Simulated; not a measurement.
# Cu3VSe4, a composed functional: a self-consistent calculation at fixed positions

Program: an electronic-structure code (development build), plane waves with its own PAW datasets. The cell is strained, with displaced atoms. It was generated, and needn't be a real material.

## Input

Lengths are in Å, energies in eV and positions fractional. Keys for the starting density, mixing and convergence are left out.

```yaml
crystal:
  lattice:
    - [5.620555, -0.061891, 0.060107]
    - [-0.061891, 5.58597, -0.004756]
    - [0.060107, -0.004756, 5.595554]
  atoms:
    - { symbol: Cu, position: [0.011702, 0.498382, 0.517203] }
    - { symbol: Cu, position: [0.493243, 0.017801, 0.50715] }
    - { symbol: Cu, position: [0.510816, 0.498515, 0.011535] }
    - { symbol: V, position: [0.50922, 0.514598, 0.48459] }
    - { symbol: Se, position: [0.235472, 0.269074, 0.260554] }
    - { symbol: Se, position: [0.252664, 0.782465, 0.729036] }
    - { symbol: Se, position: [0.744894, 0.76384, 0.251494] }
    - { symbol: Se, position: [0.734496, 0.259147, 0.772834] }
kpoints:
  mp_grid: { grid: [3, 3, 3], shift: [0.5, 0.5, 0.5] }
magnetization:
  spin_polarized: false
scf:
  occupations: { method: fermi_dirac, width: 0.0282 }
  lower_state_search: "off"
hamiltonian:
  pseudopotentials: { kind: paw }
  xc: { exchange: r2scan, correlation: pbesol }
total_charge: -2
basis:
  ecutwfc: 500
```

## Result

- Free energy: -44750.0091 eV per cell, -5593.7511 eV per atom (its zero depends on the PAW datasets)
- Energy extrapolated to zero smearing: -44749.9938 eV per cell
- Valence electrons: 136
- k-points at the start of the run: 14
- Spin: not polarised

Electrons near each atom are the smooth valence density's integral over a sphere (radii in Å: Cu 1.40, V 1.40, Se 1.40). The spheres may overlap, only waves up to 11 Å⁻¹ are summed, and the values aren't ionic charges.

| Atom | Electrons |
|---|---|
| Cu 1 | 18.77 |
| Cu 2 | 18.89 |
| Cu 3 | 18.81 |
| V 4 | 12.51 |
| Se 5 | 15.36 |
| Se 6 | 15.37 |
| Se 7 | 15.36 |
| Se 8 | 15.35 |

Long-wave Fourier components of the smooth valence density, as its integral over the cell times exp(-iG·r), in electrons:

| h k l | d, Å | Re | Im |
|---|---|---|---|
| 1 0 0 | 5.619 | -29.4 | -0.22 |
| 0 0 1 | 5.595 | -29.4 | 0.10 |
| 0 1 0 | 5.585 | -27.1 | -1.48 |
| 1 0 1 | 4.008 | -5.96 | 7.58 |
| 1 -1 0 | 4.005 | -6.13 | -2.22 |
| 0 1 -1 | 3.955 | -7.12 | -5.17 |
| 0 1 1 | 3.950 | -6.20 | 1.54 |
| 1 0 -1 | 3.923 | -6.85 | 5.60 |
| 1 1 0 | 3.918 | -6.61 | -1.49 |
| 1 -1 1 | 3.282 | 42.8 | -50.1 |
| 1 -1 -1 | 3.232 | 27.5 | 48.6 |
| 1 1 1 | 3.231 | 40.0 | 39.8 |
| 1 1 -1 | 3.188 | 34.6 | -41.9 |
| 2 0 0 | 2.809 | 8.71 | -7.97 |

This state isn't known to be the ground state.
